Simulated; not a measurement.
# Co2Ag2S10, PBE: a self-consistent calculation at fixed positions

Program: an electronic-structure code (development build), plane waves with its own PAW datasets. The cell is a known structure type with other elements put in, at an estimated volume. It was generated, and needn't be a real material.

## Input

Lengths are in Å, energies in eV and positions fractional. Keys for the starting density, mixing and convergence are left out.

```yaml
crystal:
  lattice:
    - [4.276112, 4.484216, 0.0]
    - [4.276112, -4.484216, 0.0]
    - [3.877142, 0.0, -7.957778]
  atoms:
    - { symbol: Co, position: [0.0, 0.0, 0.0] }
    - { symbol: Co, position: [0.0, 0.0, 0.5] }
    - { symbol: Ag, position: [0.5, 0.5, 0.0] }
    - { symbol: Ag, position: [0.5, 0.5, 0.5] }
    - { symbol: S, position: [0.962, 0.038, 0.75] }
    - { symbol: S, position: [0.038, 0.962, 0.25] }
    - { symbol: S, position: [0.3063, 0.2803, 0.3762] }
    - { symbol: S, position: [0.7197, 0.6937, 0.1238] }
    - { symbol: S, position: [0.6937, 0.7197, 0.6238] }
    - { symbol: S, position: [0.2803, 0.3063, 0.8762] }
    - { symbol: S, position: [0.207, 0.737, 0.552] }
    - { symbol: S, position: [0.263, 0.793, 0.948] }
    - { symbol: S, position: [0.793, 0.263, 0.448] }
    - { symbol: S, position: [0.737, 0.207, 0.052] }
kpoints:
  mp_grid: { grid: [3, 3, 3], shift: [0.5, 0.5, 0.5] }
magnetization:
  spin_polarized: false
scf:
  occupations: { method: gaussian, width: 0.0884 }
  lower_state_search: "off"
hamiltonian:
  pseudopotentials: { kind: paw }
  xc: pbe
basis:
  ecutwfc: 420
```

## Result

- Free energy: -34446.2761 eV per cell, -2460.4483 eV per atom (its zero depends on the PAW datasets)
- Energy extrapolated to zero smearing: -34446.2382 eV per cell
- Valence electrons: 132
- k-points at the start of the run: 10
- Spin: not polarised

Electrons near each atom are the smooth valence density's integral over a sphere (radii in Å: Co 1.39, Ag 1.40, S 1.32). The spheres may overlap, only waves up to 11 Å⁻¹ are summed, and the values aren't ionic charges.

| Atom | Electrons |
|---|---|
| Co 1 | 17.45 |
| Co 2 | 17.45 |
| Ag 3 | 18.11 |
| Ag 4 | 18.11 |
| S 5 | 5.13 |
| S 6 | 5.13 |
| S 7 | 5.09 |
| S 8 | 5.09 |
| S 9 | 5.09 |
| S 10 | 5.09 |
| S 11 | 5.14 |
| S 12 | 5.14 |
| S 13 | 5.14 |
| S 14 | 5.14 |

Long-wave Fourier components of the smooth valence density, as its integral over the cell times exp(-iG·r), in electrons:

| h k l | d, Å | Re | Im |
|---|---|---|---|
| 0 1 0 | 5.837 | 3.31 | 0.00 |
| 1 0 0 | 5.837 | 3.31 | 0.00 |
| 0 1 1 | 5.696 | -1.92 | 0.00 |
| 1 0 1 | 5.696 | 1.92 | 0.00 |
| 1 -1 0 | 4.484 | 67.2 | 0.00 |
| 0 1 -1 | 4.101 | 4.81 | 0.00 |
| 1 0 -1 | 4.101 | -4.81 | 0.00 |
| 0 0 2 | 3.979 | 62.0 | 0.00 |
| 0 1 2 | 3.957 | 6.76 | 0.00 |
| 1 0 2 | 3.957 | 6.76 | 0.00 |
| 1 -1 -1 | 3.907 | 4.07 | 0.00 |
| 1 -1 1 | 3.907 | -4.07 | 0.00 |
| 1 1 0 | 3.844 | 64.9 | 0.00 |
| 1 1 2 | 3.687 | 54.7 | 0.00 |

This state isn't known to be the ground state.
